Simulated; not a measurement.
# Y12H12Mg12C, revPBE: a self-consistent calculation at fixed positions

Program: an electronic-structure code (development build), plane waves with its own PAW datasets. The cell is a crystal's, with a point defect. It was generated, and needn't be a real material. It carries a charge of -1 e.

## Input

Lengths are in Å, energies in eV and positions fractional. Keys for the starting density, mixing and convergence are left out.

```yaml
crystal:
  lattice:
    - [10.42352, 6.051027, -3.795547]
    - [-3.492421, 6.049004, 3.742554]
    - [-0.013973, -0.024985, 7.512231]
  atoms:
    - { symbol: "Y", position: [0.297393, 0.701426, 0.04737] }
    - { symbol: "Y", position: [0.298977, 0.709598, 0.545809] }
    - { symbol: "Y", position: [0.79522, 0.207793, 0.053156] }
    - { symbol: "Y", position: [0.800911, 0.192479, 0.558137] }
    - { symbol: "Y", position: [0.201586, 0.183665, 0.25545] }
    - { symbol: "Y", position: [0.195789, 0.206909, 0.752891] }
    - { symbol: "Y", position: [0.696551, 0.719062, 0.251004] }
    - { symbol: "Y", position: [0.704659, 0.703061, 0.747174] }
    - { symbol: "Y", position: [0.995951, 0.601099, 0.443634] }
    - { symbol: "Y", position: [0.001164, 0.596504, 0.960614] }
    - { symbol: "Y", position: [0.504323, 0.093351, 0.442106] }
    - { symbol: "Y", position: [0.511525, 0.08276, 0.944717] }
    - { symbol: H, position: [0.162001, 0.500245, 0.339058] }
    - { symbol: H, position: [0.17419, 0.490777, 0.841204] }
    - { symbol: H, position: [0.668834, 0.005202, 0.337793] }
    - { symbol: H, position: [0.664573, 0.999313, 0.845828] }
    - { symbol: H, position: [0.32752, 0.006674, 0.164949] }
    - { symbol: H, position: [0.334937, 0.987213, 0.664086] }
    - { symbol: H, position: [0.838345, 0.505316, 0.166542] }
    - { symbol: H, position: [0.836124, 0.489761, 0.659846] }
    - { symbol: H, position: [0.004247, 0.001267, 0.248271] }
    - { symbol: H, position: [0.998616, 0.001084, 0.749663] }
    - { symbol: H, position: [0.494422, 0.493499, 0.25706] }
    - { symbol: H, position: [0.501569, 0.522618, 0.745813] }
    - { symbol: Mg, position: [0.121082, 0.870903, 0.119692] }
    - { symbol: Mg, position: [0.123677, 0.852117, 0.652806] }
    - { symbol: Mg, position: [0.621767, 0.389901, 0.120698] }
    - { symbol: Mg, position: [0.624903, 0.369917, 0.628657] }
    - { symbol: Mg, position: [0.387849, 0.36788, 0.006945] }
    - { symbol: Mg, position: [0.377869, 0.388222, 0.499526] }
    - { symbol: Mg, position: [0.875298, 0.872935, 0.006043] }
    - { symbol: Mg, position: [0.870341, 0.877949, 0.492582] }
    - { symbol: Mg, position: [0.006075, 0.255733, 0.371142] }
    - { symbol: Mg, position: [0.000864, 0.260711, 0.871074] }
    - { symbol: Mg, position: [0.498608, 0.743421, 0.377904] }
    - { symbol: Mg, position: [0.506392, 0.741238, 0.875942] }
    - { symbol: C, position: [0.550892, 0.463998, 0.747648] }
kpoints:
  mp_grid: { grid: [2, 3, 3], shift: [0.0, 0.0, 0.0] }
magnetization:
  spin_polarized: false
scf:
  occupations: { method: fermi_dirac, width: 0.1008 }
  lower_state_search: "off"
hamiltonian:
  pseudopotentials: { kind: paw }
  xc: revpbe
total_charge: -1
basis:
  ecutwfc: 420
```

## Result

- Free energy: -69773.9707 eV per cell, -1885.7830 eV per atom (its zero depends on the PAW datasets)
- Energy extrapolated to zero smearing: -69773.6104 eV per cell
- Valence electrons: 269
- k-points at the start of the run: 10
- Spin: not polarised

Electrons near each atom are the smooth valence density's integral over a sphere (radii in Å: Y 1.40, H 0.66, Mg 1.40, C 1.06). The spheres may overlap, only waves up to 11 Å⁻¹ are summed, and the values aren't ionic charges.

| Atom | Electrons |
|---|---|
| Y 1 | 8.94 |
| Y 2 | 8.95 |
| Y 3 | 8.94 |
| Y 4 | 8.93 |
| Y 5 | 8.92 |
| Y 6 | 8.92 |
| Y 7 | 8.98 |
| Y 8 | 9.00 |
| Y 9 | 8.95 |
| Y 10 | 8.97 |
| Y 11 | 8.95 |
| Y 12 | 8.96 |
| H 13 | 0.55 |
| H 14 | 0.55 |
| H 15 | 0.55 |
| H 16 | 0.55 |
| H 17 | 0.55 |
| H 18 | 0.54 |
| H 19 | 0.54 |
| H 20 | 0.54 |
| H 21 | 0.56 |
| H 22 | 0.56 |
| H 23 | 0.56 |
| H 24 | 1.32 |
| Mg 25 | 9.12 |
| Mg 26 | 9.10 |
| Mg 27 | 9.13 |
| Mg 28 | 9.52 |
| Mg 29 | 9.08 |
| Mg 30 | 9.06 |
| Mg 31 | 9.09 |
| Mg 32 | 9.11 |
| Mg 33 | 9.09 |
| Mg 34 | 9.09 |
| Mg 35 | 9.14 |
| Mg 36 | 9.13 |
| C 37 | 4.27 |

Long-wave Fourier components of the smooth valence density, as the integral over the cell of the density times exp(-iG·r), in electrons:

| h k l | d, Å | Re | Im |
|---|---|---|---|
| 1 0 0 | 12.040 | -4.14 | 3.29 |
| 0 1 0 | 6.992 | -4.01 | 2.74 |
| 1 0 -1 | 6.403 | 2.28 | 3.10 |
| 0 0 1 | 6.379 | 1.57 | 3.10 |
| 1 -1 -1 | 6.378 | -1.58 | -4.22 |
| 0 1 1 | 6.365 | 1.33 | -4.31 |
| 1 1 0 | 6.056 | 17.0 | 0.77 |
| 1 -1 0 | 6.037 | 15.3 | -0.05 |
| 2 0 0 | 6.020 | 18.8 | -5.80 |
| 2 0 -1 | 5.130 | -2.78 | -4.85 |
| 2 -1 -1 | 5.111 | 1.25 | -0.77 |
| 1 0 1 | 5.092 | -0.41 | -2.71 |
| 1 1 1 | 5.091 | 1.25 | 4.71 |
| 2 1 0 | 4.570 | -7.43 | -0.71 |

This state isn't known to be the ground state.
